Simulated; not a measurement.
# Sn2Te2C3, r2SCAN: a self-consistent calculation at fixed positions

Program: an electronic-structure code (development build), plane waves with its own PAW datasets. The cell is a known structure type with other elements put in, at an estimated volume. It was generated, and needn't be a real material.

## Input

Lengths are in Å, energies in eV and positions fractional. Keys for the starting density, mixing and convergence are left out.

```yaml
crystal:
  lattice:
    - [0.0, 0.0, 4.566322]
    - [4.123913, 0.0, 0.0]
    - [2.061957, 9.141418, -2.283161]
  atoms:
    - { symbol: Sn, position: [0.3584, 0.6416, 0.7168] }
    - { symbol: Sn, position: [0.6416, 0.3584, 0.2832] }
    - { symbol: Te, position: [0.4351, 0.0649, 0.8702] }
    - { symbol: Te, position: [0.5649, 0.9351, 0.1298] }
    - { symbol: C, position: [0.0, 0.5, 0.0] }
    - { symbol: C, position: [0.1832, 0.8168, 0.3664] }
    - { symbol: C, position: [0.8168, 0.1832, 0.6336] }
kpoints:
  mp_grid: { grid: [4, 5, 2], shift: [0.5, 0.0, 0.0] }
magnetization:
  spin_polarized: false
scf:
  occupations: { method: fermi_dirac }
  lower_state_search: "off"
hamiltonian:
  pseudopotentials: { kind: paw }
  xc: r2scan
total_charge: 1
basis:
  ecutwfc: 500
```

## Result

- Free energy: -26803.5438 eV per cell, -3829.0777 eV per atom (its zero depends on the PAW datasets)
- Energy extrapolated to zero smearing: -26803.4095 eV per cell
- Valence electrons: 71
- k-points at the start of the run: 20
- Spin: not polarised

Electrons near each atom are the smooth valence density's integral over a sphere (radii in Å: Sn 1.40, Te 1.40, C 1.06). The spheres may overlap, only waves up to 11 Å⁻¹ are summed, and the values aren't ionic charges.

| Atom | Electrons |
|---|---|
| Sn 1 | 12.22 |
| Sn 2 | 12.22 |
| Te 3 | 14.42 |
| Te 4 | 14.42 |
| C 5 | 2.95 |
| C 6 | 2.90 |
| C 7 | 2.90 |

Long-wave Fourier components of the smooth valence density, as its integral over the cell times exp(-iG·r), in electrons:

| h k l | d, Å | Re | Im |
|---|---|---|---|
| 0 0 1 | 9.141 | 13.7 | 0.00 |
| 0 0 2 | 4.571 | -18.4 | 0.00 |
| 1 0 0 | 4.430 | -29.8 | 0.00 |
| 1 0 -1 | 4.430 | -29.8 | 0.00 |
| 0 1 1 | 4.023 | 8.02 | 0.00 |
| 0 1 0 | 4.023 | 8.02 | 0.00 |
| 1 0 1 | 3.654 | 6.97 | 0.00 |
| 1 0 -2 | 3.654 | 6.97 | 0.00 |
| 0 1 2 | 3.415 | 15.8 | 0.00 |
| 0 1 -1 | 3.415 | 15.8 | 0.00 |
| 1 1 0 | 3.061 | -0.46 | 0.00 |
| 1 -1 -1 | 3.061 | -0.47 | 0.00 |
| 0 0 3 | 3.047 | 0.62 | 0.00 |
| 1 1 1 | 2.902 | -20.4 | 0.00 |

This state isn't known to be the ground state.
